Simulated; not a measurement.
# Ti2Na2S4, r2SCAN +U: a self-consistent calculation at fixed positions

Program: an electronic-structure code (development build), plane waves with its own PAW datasets. The cell matches entry 1538532 of the Crystallography Open Database, at 0.984 times its volume per atom.

## Input

Lengths are in Å, energies in eV and positions fractional. Keys for the starting density, mixing and convergence are left out.

```yaml
crystal:
  lattice:
    - [1.72505541, 0.99595719, 6.82264637]
    - [-1.72505541, 0.99595719, 6.82264637]
    - [0.0, -3.98384864, 13.64529273]
  atoms:
    - { symbol: Ti, position: [0.0, 0.0, 0.0] }
    - { symbol: Ti, position: [0.0, 0.0, 0.5] }
    - { symbol: Na, position: [0.5, 0.5, 0.25] }
    - { symbol: Na, position: [0.5, 0.5, 0.75] }
    - { symbol: S, position: [0.274, 0.274, 0.137] }
    - { symbol: S, position: [0.274, 0.274, 0.637] }
    - { symbol: S, position: [0.726, 0.726, 0.363] }
    - { symbol: S, position: [0.726, 0.726, 0.863] }
kpoints:
  mp_grid: { grid: [6, 6, 3], shift: [0.0, 0.0, 0.0] }
magnetization:
  spin_polarized: true
scf:
  occupations: { method: cold, width: 0.0128 }
hamiltonian:
  pseudopotentials: { kind: paw }
  xc: r2scan
  hubbard:
    projectors: all-electron-ortho-atomic
    sites: [{ species: Ti, l: d, u: 7.03, j: 0.86 }]
basis:
  ecutwfc: 500
```

## Result

- Free energy: -11611.4872 eV per cell, -1451.4359 eV per atom (its zero depends on the PAW datasets)
- Energy extrapolated to zero smearing: -11611.4872 eV per cell
- Valence electrons: 66
- k-points at the start of the run: 56 (the crystal's symmetry wasn't imposed)
- Spin: collinear
- Total spin moment of the cell: about 0.0 μB

Electrons near each atom are the smooth valence density's integral over a sphere (radii in Å: Ti 1.40, Na 1.40, S 1.32). The spheres may overlap, only waves up to 11 Å⁻¹ are summed, and the values aren't ionic charges. The spin moments are the program's own, from other spheres that don't overlap.

| Atom | Electrons | Spin moment, μB |
|---|---|---|
| Ti 1 | 11.40 | 0.78 |
| Ti 2 | 11.40 | -0.78 |
| Na 3 | 8.24 | 0.00 |
| Na 4 | 8.24 | 0.00 |
| S 5 | 5.71 | 0.01 |
| S 6 | 5.71 | -0.01 |
| S 7 | 5.71 | -0.01 |
| S 8 | 5.71 | 0.01 |

Long-wave Fourier components of the smooth valence density, as its integral over the cell times exp(-iG·r), in electrons:

| h k l | d, Å | Re | Im |
|---|---|---|---|
| 1 1 2 | 6.823 | 13.8 | 0.00 |
| 2 2 4 | 3.411 | 21.4 | 0.00 |
| 0 1 0 | 2.957 | -0.46 | 0.00 |
| 1 0 0 | 2.957 | -0.46 | 0.00 |
| 0 0 2 | 2.957 | -0.40 | 0.00 |
| 0 1 2 | 2.868 | 17.4 | 0.00 |
| 1 0 2 | 2.868 | 17.4 | 0.00 |
| 1 1 0 | 2.868 | 17.5 | 0.00 |
| 1 2 2 | 2.580 | 31.8 | 0.00 |
| 2 1 2 | 2.580 | 31.8 | 0.00 |
| 1 1 4 | 2.580 | 32.1 | 0.00 |
| 1 2 4 | 2.413 | -4.77 | 0.00 |
| 2 1 4 | 2.413 | -4.77 | 0.00 |
| 2 2 2 | 2.413 | -4.74 | 0.00 |

This state isn't known to be the ground state.
